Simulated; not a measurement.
# F4Cl4Sn4, r2SCAN: a self-consistent calculation at fixed positions

Program: an electronic-structure code (development build), plane waves with its own PAW datasets. The cell matches entry 2107070 of the Crystallography Open Database, at 0.989 times its volume per atom.

## Input

Lengths are in Å, energies in eV and positions fractional. Keys for the starting density, mixing and convergence are left out.

```yaml
crystal:
  lattice:
    - [6.103461, 0.0, 0.0]
    - [0.0, 4.34894, 0.0]
    - [0.0, 0.0, 10.098707]
  atoms:
    - { symbol: F, position: [0.4027, 0.25, 0.5195] }
    - { symbol: F, position: [0.0973, 0.75, 0.0195] }
    - { symbol: F, position: [0.9027, 0.25, 0.9805] }
    - { symbol: F, position: [0.5973, 0.75, 0.4805] }
    - { symbol: Cl, position: [0.3947, 0.25, 0.8638] }
    - { symbol: Cl, position: [0.1053, 0.75, 0.3638] }
    - { symbol: Cl, position: [0.8947, 0.25, 0.6362] }
    - { symbol: Cl, position: [0.6053, 0.75, 0.1362] }
    - { symbol: Sn, position: [0.2122, 0.25, 0.0861] }
    - { symbol: Sn, position: [0.2878, 0.75, 0.5861] }
    - { symbol: Sn, position: [0.7122, 0.25, 0.4139] }
    - { symbol: Sn, position: [0.7878, 0.75, 0.9139] }
kpoints:
  mp_grid: { grid: [3, 4, 2], shift: [0.0, 0.5, 0.5] }
magnetization:
  spin_polarized: false
scf:
  occupations: { method: cold, width: 0.2075 }
  lower_state_search: "off"
hamiltonian:
  pseudopotentials: { kind: paw }
  xc: r2scan
basis:
  ecutwfc: 500
```

## Result

- Free energy: -31737.6123 eV per cell, -2644.8010 eV per atom (its zero depends on the PAW datasets)
- Energy extrapolated to zero smearing: -31737.6123 eV per cell
- Valence electrons: 112
- k-points at the start of the run: 4
- Spin: not polarised

Electrons near each atom are the smooth valence density's integral over a sphere (radii in Å: F 0.96, Cl 1.28, Sn 1.40). The spheres may overlap, only waves up to 11 Å⁻¹ are summed, and the values aren't ionic charges.

| Atom | Electrons |
|---|---|
| F 1 | 6.74 |
| F 2 | 6.74 |
| F 3 | 6.74 |
| F 4 | 6.74 |
| Cl 5 | 6.23 |
| Cl 6 | 6.23 |
| Cl 7 | 6.23 |
| Cl 8 | 6.23 |
| Sn 9 | 11.99 |
| Sn 10 | 11.99 |
| Sn 11 | 11.99 |
| Sn 12 | 11.99 |

Long-wave Fourier components of the smooth valence density, as its integral over the cell times exp(-iG·r), in electrons:

| h k l | d, Å | Re | Im |
|---|---|---|---|
| 1 0 1 | 5.224 | 18.3 | 0.00 |
| 1 0 -1 | 5.224 | 18.3 | 0.00 |
| 0 0 2 | 5.049 | 42.3 | 0.00 |
| 0 1 1 | 3.994 | -2.98 | 0.00 |
| 0 1 -1 | 3.994 | 2.98 | 0.00 |
| 1 0 2 | 3.891 | -25.2 | 0.00 |
| 1 0 -2 | 3.891 | 25.2 | 0.00 |
| 1 1 1 | 3.342 | -22.6 | 0.00 |
| 1 1 -1 | 3.342 | -22.6 | 0.00 |
| 1 -1 1 | 3.342 | 22.6 | 0.00 |
| 1 -1 -1 | 3.342 | 22.6 | 0.00 |
| 2 0 0 | 3.052 | -18.4 | 0.00 |
| 1 0 3 | 2.948 | 25.2 | 0.00 |
| 1 0 -3 | 2.948 | 25.2 | 0.00 |

This state isn't known to be the ground state.
